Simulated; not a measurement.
# MnI2, HSE06: a self-consistent calculation at fixed positions

Program: an electronic-structure code (development build), plane waves with its own PAW datasets. The cell matches entry 9009110 of the Crystallography Open Database, at 1.043 times its volume per atom.

## Input

Lengths are in Å, energies in eV and positions fractional. Keys for the starting density, mixing and convergence are left out.

```yaml
crystal:
  lattice:
    - [4.218959, 0.0, 0.0]
    - [-2.109479, 3.65373, 0.0]
    - [0.0, 0.0, 6.916658]
  atoms:
    - { symbol: Mn, position: [0.0, 0.0, 0.0], spin: 4.5 }
    - { symbol: I, position: [0.33333, 0.66667, 0.25] }
    - { symbol: I, position: [0.66667, 0.33333, 0.75] }
kpoints:
  mp_grid: { grid: [3, 3, 2], shift: [0, 0, 0] }
magnetization:
  spin_polarized: true
scf:
  occupations: { method: fermi_dirac, width: 0.0411 }
hamiltonian:
  pseudopotentials: { kind: paw }
  xc: hse06
basis:
  ecutwfc: 420
```

## Result

The hybrid ran on the mesh above. Its free energy and density were then corrected to a 5×5×3 mesh, by adding the change that a PBE run showed between the two meshes.

- Free energy: -18935.8374 eV per cell, -6311.9458 eV per atom (its zero depends on the PAW datasets)
- Valence electrons: 49
- k-points at the start of the run: 6
- Spin: collinear
- Total spin moment of the cell: about 5.0 μB

Electrons near each atom are the smooth valence density's integral over a sphere (radii in Å: Mn 1.40, I 1.40). The spheres may overlap, only waves up to 11 Å⁻¹ are summed, and the values aren't ionic charges. The spin moments are the program's own, from other spheres that don't overlap.

| Atom | Electrons | Spin moment, μB |
|---|---|---|
| Mn 1 | 13.61 | 4.68 |
| I 2 | 15.11 | 0.06 |
| I 3 | 15.11 | 0.06 |

Long-wave Fourier components of the smooth valence density, as its integral over the cell times exp(-iG·r), in electrons:

| h k l | d, Å | Re | Im |
|---|---|---|---|
| 0 0 1 | 6.917 | 13.6 | 0.00 |
| 0 1 0 | 3.654 | -0.45 | 0.00 |
| 1 0 0 | 3.654 | -0.45 | 0.00 |
| 1 -1 0 | 3.654 | -0.45 | 0.00 |
| 0 0 2 | 3.458 | -11.6 | 0.00 |
| 0 1 1 | 3.231 | 29.3 | 0.00 |
| 0 1 -1 | 3.231 | -8.00 | 0.00 |
| 1 0 1 | 3.231 | -8.00 | 0.00 |
| 1 0 -1 | 3.231 | 29.3 | 0.00 |
| 1 -1 1 | 3.231 | 29.3 | 0.00 |
| 1 -1 -1 | 3.231 | -8.00 | 0.00 |
| 0 1 2 | 2.512 | 17.7 | 0.00 |
| 0 1 -2 | 2.512 | 17.6 | 0.00 |
| 1 0 2 | 2.512 | 17.6 | 0.00 |

This state isn't known to be the ground state.
